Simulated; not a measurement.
# Na4HgP2, a composed functional: a self-consistent calculation at fixed positions

Program: an electronic-structure code (development build), plane waves with its own PAW datasets. The cell is disordered. It was generated, and needn't be a real material.

## Input

Lengths are in Å, energies in eV and positions fractional. Keys for the starting density, mixing and convergence are left out.

```yaml
crystal:
  lattice:
    - [6.08424, -0.475319, -0.17264]
    - [0.563533, 5.582388, 0.108576]
    - [-0.134122, -0.186902, 6.061466]
  atoms:
    - { symbol: Na, position: [0.807825, 0.999629, 0.598101] }
    - { symbol: Na, position: [0.283798, 0.053137, 0.890114] }
    - { symbol: Hg, position: [0.08122, 0.628539, 0.121109] }
    - { symbol: P, position: [0.647094, 0.67461, 0.23509] }
    - { symbol: P, position: [0.326534, 0.90432, 0.416669] }
    - { symbol: Na, position: [0.788461, 0.185544, 0.102328] }
    - { symbol: Na, position: [0.523125, 0.536174, 0.726802] }
kpoints:
  mp_grid: { grid: [3, 3, 3], shift: [0.5, 0.0, 0.5] }
magnetization:
  spin_polarized: false
scf:
  occupations: { method: fermi_dirac }
  lower_state_search: "off"
hamiltonian:
  pseudopotentials: { kind: paw }
  xc:
    exchange: { pbe: { weight: 1.0, kappa: 1.223, mu: 0.1949 } }
    correlation: { pbe: { weight: 1.0, beta: 0.0705 } }
total_charge: -1
basis:
  ecutwfc: 420
```

## Result

- Free energy: -21218.5177 eV per cell, -3031.2168 eV per atom (its zero depends on the PAW datasets)
- Energy extrapolated to zero smearing: -21218.4646 eV per cell
- Valence electrons: 67
- k-points at the start of the run: 14
- Spin: not polarised

Electrons near each atom are the smooth valence density's integral over a sphere (radii in Å: Na 1.40, Hg 1.40, P 1.39). The spheres may overlap, only waves up to 11 Å⁻¹ are summed, and the values aren't ionic charges.

| Atom | Electrons |
|---|---|
| Na 1 | 8.27 |
| Na 2 | 8.27 |
| Hg 3 | 18.58 |
| P 4 | 4.24 |
| P 5 | 4.24 |
| Na 6 | 8.29 |
| Na 7 | 8.24 |

Long-wave Fourier components of the smooth valence density, as its integral over the cell times exp(-iG·r), in electrons:

| h k l | d, Å | Re | Im |
|---|---|---|---|
| 1 0 0 | 6.097 | 6.20 | -0.33 |
| 0 0 1 | 6.058 | 14.6 | -5.23 |
| 0 1 0 | 5.610 | 0.28 | 10.0 |
| 1 0 -1 | 4.404 | 10.6 | 6.19 |
| 1 0 1 | 4.199 | 9.80 | -23.1 |
| 1 1 0 | 4.173 | 8.04 | 8.38 |
| 0 1 -1 | 4.142 | -14.3 | -8.07 |
| 0 1 1 | 4.091 | -0.42 | 6.57 |
| 1 -1 0 | 4.085 | -9.40 | -0.83 |
| 1 1 -1 | 3.506 | -12.4 | -1.82 |
| 1 -1 -1 | 3.423 | -13.9 | -29.0 |
| 1 1 1 | 3.371 | 6.27 | 7.34 |
| 1 -1 1 | 3.352 | -14.7 | 10.5 |
| 2 0 0 | 3.048 | -5.54 | -2.77 |

This state isn't known to be the ground state.
